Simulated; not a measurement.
# V2Na2F4O4, a composed functional: a self-consistent calculation at fixed positions

Program: an electronic-structure code (development build), plane waves with its own PAW datasets. The cell is strained, with displaced atoms. It was generated, and needn't be a real material.

## Input

Lengths are in Å, energies in eV and positions fractional. Keys for the starting density, mixing and convergence are left out.

```yaml
crystal:
  lattice:
    - [6.40563793, -0.03346534, 0.02389345]
    - [-0.01904724, 3.69775917, -0.00552398]
    - [-2.49389117, 0.00288128, 6.81756163]
  atoms:
    - { symbol: V, position: [0.37738548, 0.27442377, 0.30338853] }
    - { symbol: V, position: [0.64034386, 0.74721388, 0.71766682] }
    - { symbol: Na, position: [0.13901888, 0.26610391, 0.70679812] }
    - { symbol: Na, position: [0.85419458, 0.76048274, 0.28868455] }
    - { symbol: F, position: [0.13620795, 0.24075724, 0.3931424] }
    - { symbol: F, position: [0.88058146, 0.77277572, 0.61943226] }
    - { symbol: F, position: [0.63460854, 0.274661, 0.26500621] }
    - { symbol: F, position: [0.35900987, 0.7562584, 0.73271758] }
    - { symbol: O, position: [0.59066366, 0.22763697, 0.64426397] }
    - { symbol: O, position: [0.41027388, 0.73820924, 0.35837089] }
    - { symbol: O, position: [0.24175792, 0.24699263, 0.05720759] }
    - { symbol: O, position: [0.78810309, 0.75565057, 0.95364607] }
kpoints:
  mp_grid: { grid: [3, 5, 3], shift: [0.5, 0.5, 0.5] }
magnetization:
  spin_polarized: false
scf:
  occupations: { method: methfessel_paxton, width: 0.2795 }
  lower_state_search: "off"
hamiltonian:
  pseudopotentials: { kind: paw }
  xc:
    exchange: { pbe: { weight: 1.0, kappa: 1.156, mu: 0.2422 } }
    correlation: { pbe: { weight: 1.0, beta: 0.0605 } }
basis:
  ecutwfc: 420
```

## Result

- Free energy: -14372.3389 eV per cell, -1197.6949 eV per atom (its zero depends on the PAW datasets)
- Energy extrapolated to zero smearing: -14372.3390 eV per cell
- Valence electrons: 96
- k-points at the start of the run: 23
- Spin: not polarised

Electrons near each atom are the smooth valence density's integral over a sphere (radii in Å: V 1.40, Na 1.40, F 0.96, O 0.95). The spheres may overlap, only waves up to 11 Å⁻¹ are summed, and the values aren't ionic charges.

| Atom | Electrons |
|---|---|
| V 1 | 14.16 |
| V 2 | 13.82 |
| Na 3 | 8.34 |
| Na 4 | 8.31 |
| F 5 | 6.75 |
| F 6 | 6.73 |
| F 7 | 6.78 |
| F 8 | 6.74 |
| O 9 | 5.68 |
| O 10 | 5.72 |
| O 11 | 5.59 |
| O 12 | 5.63 |

Long-wave Fourier components of the smooth valence density, as its integral over the cell times exp(-iG·r), in electrons:

| h k l | d, Å | Re | Im |
|---|---|---|---|
| 0 0 1 | 6.827 | -18.1 | 0.40 |
| 1 0 0 | 6.024 | -12.3 | 0.17 |
| 1 0 -1 | 5.549 | 10.6 | -0.30 |
| 1 0 1 | 3.906 | -4.11 | 3.12 |
| 0 1 0 | 3.698 | -0.71 | 0.15 |
| 1 0 -2 | 3.529 | 7.31 | -0.07 |
| 0 0 2 | 3.413 | -31.3 | 0.86 |
| 0 1 -1 | 3.255 | 17.3 | -0.79 |
| 0 1 1 | 3.247 | -17.6 | 3.77 |
| 2 0 -1 | 3.184 | -25.5 | 1.36 |
| 1 -1 0 | 3.167 | 28.3 | 0.07 |
| 1 1 0 | 3.136 | -24.4 | 3.49 |
| 1 -1 -1 | 3.088 | 14.7 | 1.49 |
| 1 1 -1 | 3.066 | -15.2 | 1.85 |

This state isn't known to be the ground state.
